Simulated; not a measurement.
# GdBi2O4I, r2SCAN +U: a self-consistent calculation at fixed positions

Program: an electronic-structure code (development build), plane waves with its own PAW datasets. The cell is strained, with displaced atoms. It was generated, and needn't be a real material.

## Input

Lengths are in Å, energies in eV and positions fractional. Keys for the starting density, mixing and convergence are left out.

```yaml
crystal:
  lattice:
    - [3.924313, -0.008967, -0.005733]
    - [-0.008967, 3.937307, 0.00297]
    - [-0.013988, 0.007247, 9.4543]
  atoms:
    - { symbol: Gd, position: [0.004605, 0.990543, 0.007166] }
    - { symbol: Bi, position: [0.518109, 0.481886, 0.740461] }
    - { symbol: Bi, position: [0.496322, 0.513575, 0.257047] }
    - { symbol: O, position: [0.506924, 0.995489, 0.853151] }
    - { symbol: O, position: [0.999947, 0.516648, 0.855126] }
    - { symbol: O, position: [0.500778, 0.995112, 0.131909] }
    - { symbol: O, position: [0.002039, 0.506979, 0.147508] }
    - { symbol: I, position: [0.973416, 0.997316, 0.498173] }
kpoints:
  mp_grid: { grid: [5, 5, 2], shift: [0.0, 0.0, 0.0] }
magnetization:
  spin_polarized: true
  magnetic_field: 334.62
scf:
  occupations: { method: methfessel_paxton, width: 0.0427 }
hamiltonian:
  pseudopotentials: { kind: paw }
  xc: r2scan
  hubbard:
    projectors: all-electron-ortho-atomic
    sites: [{ species: Gd, l: f, u: 5.33, j: 0.83 }]
basis:
  ecutwfc: 500
```

## Result

- Free energy: -43976.4152 eV per cell, -5497.0519 eV per atom (its zero depends on the PAW datasets)
- Energy extrapolated to zero smearing: -43976.4152 eV per cell
- Valence electrons: 89
- k-points at the start of the run: 26
- Spin: collinear
- Total spin moment of the cell: about 7.0 μB

Electrons near each atom are the smooth valence density's integral over a sphere (radii in Å: Gd 1.40, Bi 1.40, O 0.95, I 1.40). The spheres may overlap, only waves up to 11 Å⁻¹ are summed, and the values aren't ionic charges. The spin moments are the program's own, from other spheres that don't overlap.

| Atom | Electrons | Spin moment, μB |
|---|---|---|
| Gd 1 | 15.76 | 6.87 |
| Bi 2 | 12.71 | 0.00 |
| Bi 3 | 12.68 | 0.00 |
| O 4 | 5.72 | -0.01 |
| O 5 | 5.72 | -0.01 |
| O 6 | 5.75 | -0.01 |
| O 7 | 5.76 | -0.01 |
| I 8 | 15.15 | 0.00 |

Eigenvalues of the Hubbard occupation matrices (spin up; spin down):

- Gd 1 4f: 1.00 1.00 1.00 1.00 1.00 1.00 1.00; 0.00 0.00 0.01 0.01 0.01 0.01 0.02

Long-wave Fourier components of the smooth valence density, as its integral over the cell times exp(-iG·r), in electrons:

| h k l | d, Å | Re | Im |
|---|---|---|---|
| 0 0 1 | 9.454 | 13.9 | -0.61 |
| 0 0 2 | 4.727 | 0.56 | -1.37 |
| 0 1 0 | 3.937 | 5.44 | 1.75 |
| 1 0 0 | 3.924 | 5.21 | 2.76 |
| 0 1 1 | 3.637 | 3.34 | 0.92 |
| 0 1 -1 | 3.633 | 0.11 | 1.46 |
| 1 0 -1 | 3.628 | 2.66 | -1.26 |
| 1 0 1 | 3.621 | -0.23 | -3.22 |
| 0 0 3 | 3.151 | -13.9 | -2.71 |
| 0 1 2 | 3.028 | 36.7 | 0.17 |
| 1 0 -2 | 3.024 | 35.6 | 0.91 |
| 0 1 -2 | 3.023 | 37.4 | 1.40 |
| 1 0 2 | 3.015 | 35.1 | 0.41 |
| 1 -1 0 | 2.786 | 16.0 | -0.42 |

This state isn't known to be the ground state.
